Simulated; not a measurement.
# Sn2Zn2F12, r2SCAN: a self-consistent calculation at fixed positions

Program: an electronic-structure code (development build), plane waves with its own PAW datasets. The cell is a known structure type with other elements put in, then strained and with its atoms displaced. It was generated, and needn't be a real material.

## Input

Lengths are in Å, energies in eV and positions fractional. Keys for the starting density, mixing and convergence are left out.

```yaml
crystal:
  lattice:
    - [6.411079, -0.010658, 0.016443]
    - [-0.008463, 5.061594, -0.011168]
    - [-2.767836, -0.008936, 6.161979]
  atoms:
    - { symbol: Sn, position: [0.747374, 0.042199, 0.258503] }
    - { symbol: Sn, position: [0.230285, 0.972222, 0.73922] }
    - { symbol: Zn, position: [0.769643, 0.496899, 0.768378] }
    - { symbol: Zn, position: [0.248829, 0.516813, 0.246076] }
    - { symbol: F, position: [0.683658, 0.212194, 0.908151] }
    - { symbol: F, position: [0.826953, 0.193128, 0.584602] }
    - { symbol: F, position: [0.327571, 0.812368, 0.08958] }
    - { symbol: F, position: [0.161137, 0.798112, 0.392302] }
    - { symbol: F, position: [0.910397, 0.709045, 0.04635] }
    - { symbol: F, position: [0.567683, 0.668051, 0.469957] }
    - { symbol: F, position: [0.094404, 0.300136, 0.973143] }
    - { symbol: F, position: [0.414692, 0.301574, 0.524308] }
    - { symbol: F, position: [0.526145, 0.690696, 0.816755] }
    - { symbol: F, position: [0.029331, 0.657629, 0.723857] }
    - { symbol: F, position: [0.497185, 0.309647, 0.182941] }
    - { symbol: F, position: [0.018234, 0.32352, 0.297904] }
kpoints:
  mp_grid: { grid: [3, 4, 3], shift: [0.0, 0.0, 0.0] }
magnetization:
  spin_polarized: false
scf:
  occupations: { method: cold, width: 0.1667 }
  lower_state_search: "off"
hamiltonian:
  pseudopotentials: { kind: paw }
  xc: r2scan
basis:
  ecutwfc: 500
```

## Result

- Free energy: -28441.8241 eV per cell, -1777.6140 eV per atom (its zero depends on the PAW datasets)
- Energy extrapolated to zero smearing: -28441.8672 eV per cell
- Valence electrons: 136
- k-points at the start of the run: 19
- Spin: not polarised

Electrons near each atom are the smooth valence density's integral over a sphere (radii in Å: Sn 1.40, Zn 1.40, F 0.96). The spheres may overlap, only waves up to 11 Å⁻¹ are summed, and the values aren't ionic charges.

| Atom | Electrons |
|---|---|
| Sn 1 | 11.77 |
| Sn 2 | 11.71 |
| Zn 3 | 11.67 |
| Zn 4 | 11.79 |
| F 5 | 6.69 |
| F 6 | 6.68 |
| F 7 | 6.68 |
| F 8 | 6.67 |
| F 9 | 6.65 |
| F 10 | 6.66 |
| F 11 | 6.67 |
| F 12 | 6.62 |
| F 13 | 6.69 |
| F 14 | 6.75 |
| F 15 | 6.74 |
| F 16 | 6.72 |

Long-wave Fourier components of the smooth valence density, as the integral over the cell of the density times exp(-iG·r), in electrons:

| h k l | d, Å | Re | Im |
|---|---|---|---|
| 0 0 1 | 6.169 | 2.63 | -1.60 |
| 1 0 0 | 5.855 | 2.61 | -1.39 |
| 1 0 -1 | 5.514 | 13.1 | -0.25 |
| 0 1 0 | 5.061 | -11.2 | -1.06 |
| 0 1 -1 | 3.921 | 4.94 | 2.01 |
| 0 1 1 | 3.905 | -7.81 | 0.75 |
| 1 -1 0 | 3.838 | -13.3 | -0.29 |
| 1 1 0 | 3.820 | 13.3 | 0.40 |
| 1 -1 -1 | 3.730 | -36.2 | -2.23 |
| 1 1 -1 | 3.728 | -40.7 | 0.01 |
| 1 0 1 | 3.580 | -6.37 | 3.21 |
| 1 0 -2 | 3.349 | -1.15 | 0.49 |
| 2 0 -1 | 3.197 | -3.52 | 0.70 |
| 0 0 2 | 3.084 | -21.0 | 2.46 |

This state isn't known to be the ground state.
